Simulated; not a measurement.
# C2SeRb2, a composed functional: a self-consistent calculation at fixed positions

Program: an electronic-structure code (development build), plane waves with its own PAW datasets. The cell is a known structure type with other elements put in, then strained and with its atoms displaced. It was generated, and needn't be a real material.

## Input

Lengths are in Å, energies in eV and positions fractional. Keys for the starting density, mixing and convergence are left out.

```yaml
crystal:
  lattice:
    - [5.387165, -0.003251, -0.003867]
    - [-2.696398, 4.634241, -0.011454]
    - [-0.003763, -0.015043, 5.231269]
  atoms:
    - { symbol: C, position: [0.999961, 0.005008, 0.37753] }
    - { symbol: C, position: [0.997844, 0.006653, 0.624882] }
    - { symbol: Se, position: [0.000937, 0.989447, 0.00385] }
    - { symbol: Rb, position: [0.332445, 0.671908, 0.264507] }
    - { symbol: Rb, position: [0.667052, 0.329573, 0.727907] }
kpoints:
  mp_grid: { grid: [3, 3, 2], shift: [0, 0, 0] }
magnetization:
  spin_polarized: false
scf:
  occupations: { method: fermi_dirac }
hamiltonian:
  pseudopotentials: { kind: paw }
  xc:
    exchange: hjs_pbesol
    correlation: pbesol
    exx: { coeff: 0.249, omega: 0.186 }
basis:
  ecutwfc: 420
```

## Result

The hybrid ran on the mesh above. Its free energy and density were then corrected to a 4×4×4 mesh, by adding the change that a PBEsol run showed between the two meshes.

- Free energy: -12399.8462 eV per cell, -2479.9692 eV per atom (its zero depends on the PAW datasets)
- Valence electrons: 42
- k-points at the start of the run: 10
- Spin: not polarised

Electrons near each atom are the smooth valence density's integral over a sphere (radii in Å: C 1.06, Se 1.40, Rb 1.40). The spheres may overlap, only waves up to 11 Å⁻¹ are summed, and the values aren't ionic charges.

| Atom | Electrons |
|---|---|
| C 1 | 4.25 |
| C 2 | 4.23 |
| Se 3 | 15.43 |
| Rb 4 | 7.48 |
| Rb 5 | 7.47 |

Long-wave Fourier components of the smooth valence density, as its integral over the cell times exp(-iG·r), in electrons:

| h k l | d, Å | Re | Im |
|---|---|---|---|
| 0 0 1 | 5.231 | 7.63 | -0.33 |
| 1 -1 0 | 4.660 | 13.5 | -0.72 |
| 1 0 0 | 4.655 | 14.0 | -0.04 |
| 0 1 0 | 4.633 | 14.2 | 0.67 |
| 1 0 -1 | 3.485 | 17.2 | -0.04 |
| 1 -1 1 | 3.482 | 16.9 | -1.01 |
| 0 1 -1 | 3.478 | -0.23 | 1.41 |
| 1 -1 -1 | 3.477 | 0.24 | -0.63 |
| 1 0 1 | 3.470 | -0.04 | -0.55 |
| 0 1 1 | 3.458 | 17.2 | 0.84 |
| 2 -1 0 | 2.694 | 21.1 | -0.52 |
| 1 -2 0 | 2.681 | 20.9 | -0.97 |
| 1 1 0 | 2.678 | 20.9 | 0.46 |
| 0 0 2 | 2.616 | 3.72 | -0.81 |

This state isn't known to be the ground state.
